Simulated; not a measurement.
# NdZn, PBE: a self-consistent calculation at fixed positions

Program: an electronic-structure code (development build), plane waves with its own PAW datasets. The cell is a slab in vacuum. It was generated, and needn't be a real material.

## Input

Lengths are in Å, energies in eV and positions fractional. Keys for the starting density, mixing and convergence are left out.

```yaml
crystal:
  lattice:
    - [3.571548, 0.0, 0.0]
    - [-0.161737, -3.737248, 0.0]
    - [0.0, 0.0, 13.094469]
  atoms:
    - { symbol: Nd, position: [0.008429, 0.192712, 0.081281] }
    - { symbol: Zn, position: [0.549409, 0.580633, 0.21698] }
kpoints:
  mp_grid: { grid: [5, 5, 1], shift: [0.0, 0.5, 0.0] }
magnetization:
  spin_polarized: false
scf:
  occupations: { method: fermi_dirac }
  lower_state_search: "off"
hamiltonian:
  pseudopotentials: { kind: paw }
  xc: pbe
basis:
  ecutwfc: 420
```

## Result

- Free energy: -10647.0100 eV per cell, -5323.5050 eV per atom (its zero depends on the PAW datasets)
- Energy extrapolated to zero smearing: -10646.6634 eV per cell
- Valence electrons: 26
- k-points at the start of the run: 13
- Spin: not polarised

Electrons near each atom are the smooth valence density's integral over a sphere (radii in Å: Nd 1.40, Zn 1.40). The spheres may overlap, only waves up to 11 Å⁻¹ are summed, and the values aren't ionic charges.

| Atom | Electrons |
|---|---|
| Nd 1 | 11.53 |
| Zn 2 | 11.04 |

Long-wave Fourier components of the smooth valence density, as its integral over the cell times exp(-iG·r), in electrons:

| h k l | d, Å | Re | Im |
|---|---|---|---|
| 0 0 1 | 13.095 | 14.0 | -18.0 |
| 0 0 2 | 6.547 | -4.06 | -14.4 |
| 0 0 3 | 4.365 | -5.57 | -1.44 |
| 0 1 0 | 3.737 | -5.33 | -3.11 |
| 0 1 1 | 3.594 | 1.37 | 1.04 |
| 0 1 -1 | 3.594 | 0.03 | -12.0 |
| 1 0 0 | 3.568 | -0.98 | 2.39 |
| 1 0 1 | 3.443 | 7.20 | 4.90 |
| 1 0 -1 | 3.443 | 2.20 | -4.42 |
| 0 0 4 | 3.274 | 2.54 | 0.00 |
| 0 1 2 | 3.246 | 4.27 | -6.29 |
| 0 1 -2 | 3.246 | 12.3 | -8.30 |
| 1 0 2 | 3.133 | 11.8 | -5.10 |
| 1 0 -2 | 3.133 | 10.2 | -0.08 |

This state isn't known to be the ground state.
